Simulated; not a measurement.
# Sb2YbTl2, PBE: a self-consistent calculation at fixed positions

Program: an electronic-structure code (development build), plane waves with its own PAW datasets. The cell is a known structure type with other elements put in, then strained and with its atoms displaced. It was generated, and needn't be a real material.

## Input

Lengths are in Å, energies in eV and positions fractional. Keys for the starting density, mixing and convergence are left out.

```yaml
crystal:
  lattice:
    - [5.176576, -0.050888, 0.069342]
    - [-2.632358, 4.372922, 0.022054]
    - [0.112438, 0.10621, 8.239144]
  atoms:
    - { symbol: Sb, position: [0.689752, 0.359028, 0.247213] }
    - { symbol: Sb, position: [0.331594, 0.671084, 0.762137] }
    - { symbol: Yb, position: [0.000559, 0.98524, 0.993969] }
    - { symbol: Tl, position: [0.643686, 0.342172, 0.612873] }
    - { symbol: Tl, position: [0.31396, 0.656539, 0.371543] }
kpoints:
  mp_grid: { grid: [4, 4, 3], shift: [0.5, 0.5, 0.5] }
magnetization:
  spin_polarized: true
scf:
  occupations: { method: fermi_dirac }
hamiltonian:
  pseudopotentials: { kind: paw }
  xc: pbe
basis:
  ecutwfc: 420
```

## Result

- Free energy: -49653.0913 eV per cell, -9930.6183 eV per atom (its zero depends on the PAW datasets)
- Energy extrapolated to zero smearing: -49653.0239 eV per cell
- Valence electrons: 80
- k-points at the start of the run: 24
- Spin: collinear, with every site's spin moment under 0.01 μB

Electrons near each atom are the smooth valence density's integral over a sphere (radii in Å: Sb 1.40, Yb 1.40, Tl 1.40). The spheres may overlap, only waves up to 11 Å⁻¹ are summed, and the values aren't ionic charges.

| Atom | Electrons |
|---|---|
| Sb 1 | 13.06 |
| Sb 2 | 13.03 |
| Yb 3 | 21.86 |
| Tl 4 | 11.25 |
| Tl 5 | 11.26 |

Long-wave Fourier components of the smooth valence density, as its integral over the cell times exp(-iG·r), in electrons:

| h k l | d, Å | Re | Im |
|---|---|---|---|
| 0 0 1 | 8.235 | 6.60 | -0.01 |
| 1 -1 0 | 4.487 | -0.54 | -3.27 |
| 1 0 0 | 4.407 | 0.11 | -0.66 |
| 0 1 0 | 4.346 | -3.61 | 2.99 |
| 0 0 2 | 4.117 | -2.06 | 2.85 |
| 1 -1 1 | 3.957 | 15.8 | 1.82 |
| 1 0 1 | 3.946 | 33.8 | -1.88 |
| 1 -1 -1 | 3.923 | 31.2 | -1.90 |
| 0 1 1 | 3.886 | 17.2 | 5.59 |
| 1 0 -1 | 3.827 | 15.4 | 1.35 |
| 0 1 -1 | 3.802 | 32.3 | 0.05 |
| 1 0 2 | 3.065 | 37.2 | 2.70 |
| 1 -1 2 | 3.049 | 11.6 | -3.48 |
| 0 1 2 | 3.029 | 12.7 | 0.28 |

This state isn't known to be the ground state.
